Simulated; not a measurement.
# TeO2La2, Hartree-Fock: a self-consistent calculation at fixed positions

Program: an electronic-structure code (development build), plane waves with its own PAW datasets. The cell matches entry 1522145 of the Crystallography Open Database, at 0.986 times its volume per atom.

## Input

Lengths are in Å, energies in eV and positions fractional. Keys for the starting density, mixing and convergence are left out.

```yaml
crystal:
  lattice:
    - [0.0, 4.103831, 0.0]
    - [4.103831, 0.0, 0.0]
    - [2.051916, 2.051916, -6.517399]
  atoms:
    - { symbol: Te, position: [0.0, 0.0, 0.0] }
    - { symbol: O, position: [0.25, 0.75, 0.5] }
    - { symbol: O, position: [0.75, 0.25, 0.5] }
    - { symbol: La, position: [0.34175, 0.34175, 0.3165] }
    - { symbol: La, position: [0.65825, 0.65825, 0.6835] }
kpoints:
  mp_grid: { grid: [3, 3, 2], shift: [0, 0, 0] }
magnetization:
  spin_polarized: false
scf:
  occupations: { method: fermi_dirac }
hamiltonian:
  pseudopotentials: { kind: paw }
  xc: hf
basis:
  ecutwfc: 420
```

## Result

The hybrid ran on the mesh above. Its free energy and density were then corrected to a 5×5×3 mesh, by adding the change that a PBE run showed between the two meshes.

- Free energy: -20407.6927 eV per cell, -4081.5385 eV per atom (its zero depends on the PAW datasets)
- Valence electrons: 50
- k-points at the start of the run: 8
- Spin: not polarised

Electrons near each atom are the smooth valence density's integral over a sphere (radii in Å: Te 1.40, O 0.95, La 1.40). The spheres may overlap, only waves up to 11 Å⁻¹ are summed, and the values aren't ionic charges.

| Atom | Electrons |
|---|---|
| Te 1 | 14.29 |
| O 2 | 5.89 |
| O 3 | 5.89 |
| La 4 | 8.07 |
| La 5 | 8.07 |

Long-wave Fourier components of the smooth valence density, as its integral over the cell times exp(-iG·r), in electrons:

| h k l | d, Å | Re | Im |
|---|---|---|---|
| 0 0 1 | 6.517 | -4.31 | 0.00 |
| 0 1 0 | 3.914 | 5.45 | 0.00 |
| 0 1 1 | 3.914 | 5.45 | 0.00 |
| 1 0 0 | 3.914 | 5.45 | 0.00 |
| 1 0 1 | 3.914 | 5.45 | 0.00 |
| 0 0 2 | 3.259 | 13.9 | 0.00 |
| 0 1 2 | 2.983 | 17.2 | 0.00 |
| 0 1 -1 | 2.983 | 17.2 | 0.00 |
| 1 0 2 | 2.983 | 17.2 | 0.00 |
| 1 0 -1 | 2.983 | 17.2 | 0.00 |
| 1 -1 0 | 2.902 | 7.36 | 0.00 |
| 1 1 1 | 2.902 | 7.36 | 0.00 |
| 1 -1 1 | 2.651 | 14.3 | 0.00 |
| 1 -1 -1 | 2.651 | 14.3 | 0.00 |

This state isn't known to be the ground state.
